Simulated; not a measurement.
# Ir2Sb2S2, HSE06: a self-consistent calculation at fixed positions

Program: an electronic-structure code (development build), plane waves with its own PAW datasets. The cell is a known structure type with other elements put in, then strained and with its atoms displaced. It was generated, and needn't be a real material.

## Input

Lengths are in Å, energies in eV and positions fractional. Keys for the starting density, mixing and convergence are left out.

```yaml
crystal:
  lattice:
    - [4.853047, 0.034439, -0.010068]
    - [0.041358, 5.928271, 0.021926]
    - [-0.007455, 0.013519, 3.640464]
  atoms:
    - { symbol: Ir, position: [0.294464, 0.009371, 0.970774], spin: 1.0 }
    - { symbol: Ir, position: [0.746798, 0.511045, 0.526256], spin: 1.0 }
    - { symbol: Sb, position: [0.093433, 0.400222, 0.056375] }
    - { symbol: Sb, position: [0.964777, 0.895262, 0.522975] }
    - { symbol: S, position: [0.454803, 0.65216, 0.046365] }
    - { symbol: S, position: [0.552884, 0.132608, 0.517625] }
kpoints:
  mp_grid: { grid: [2, 2, 3], shift: [0, 0, 0] }
magnetization:
  spin_polarized: true
scf:
  occupations: { method: gaussian, width: 0.1546 }
hamiltonian:
  pseudopotentials: { kind: paw }
  xc: hse06
basis:
  ecutwfc: 420
```

## Result

The hybrid ran on the mesh above. Its free energy and density were then corrected to a 4×3×5 mesh, by adding the change that a PBE run showed between the two meshes.

- Free energy: -38658.6796 eV per cell, -6443.1133 eV per atom (its zero depends on the PAW datasets)
- Valence electrons: 76
- k-points at the start of the run: 8
- Spin: collinear, with every site's spin moment under 0.01 μB

Electrons near each atom are the smooth valence density's integral over a sphere (radii in Å: Ir 1.40, Sb 1.40, S 1.32). The spheres may overlap, only waves up to 11 Å⁻¹ are summed, and the values aren't ionic charges.

| Atom | Electrons |
|---|---|
| Ir 1 | 16.67 |
| Ir 2 | 16.34 |
| Sb 3 | 13.49 |
| Sb 4 | 13.50 |
| S 5 | 5.78 |
| S 6 | 5.76 |

Long-wave Fourier components of the smooth valence density, as its integral over the cell times exp(-iG·r), in electrons:

| h k l | d, Å | Re | Im |
|---|---|---|---|
| 0 1 0 | 5.928 | 0.21 | 0.84 |
| 1 0 0 | 4.853 | 9.25 | -3.21 |
| 1 1 0 | 3.781 | -7.03 | -14.8 |
| 1 -1 0 | 3.729 | 2.29 | -16.7 |
| 0 0 1 | 3.640 | -0.69 | 1.46 |
| 0 1 1 | 3.112 | 1.12 | -3.30 |
| 0 1 -1 | 3.092 | 4.68 | -12.2 |
| 0 2 0 | 2.964 | 23.5 | 9.34 |
| 1 0 -1 | 2.918 | -1.95 | -25.3 |
| 1 0 1 | 2.906 | -6.02 | -27.9 |
| 1 1 1 | 2.624 | -10.9 | -6.47 |
| 1 1 -1 | 2.620 | -13.7 | -11.0 |
| 1 -1 -1 | 2.615 | -16.3 | 11.7 |
| 1 -1 1 | 2.595 | -3.19 | 14.3 |

This state isn't known to be the ground state.
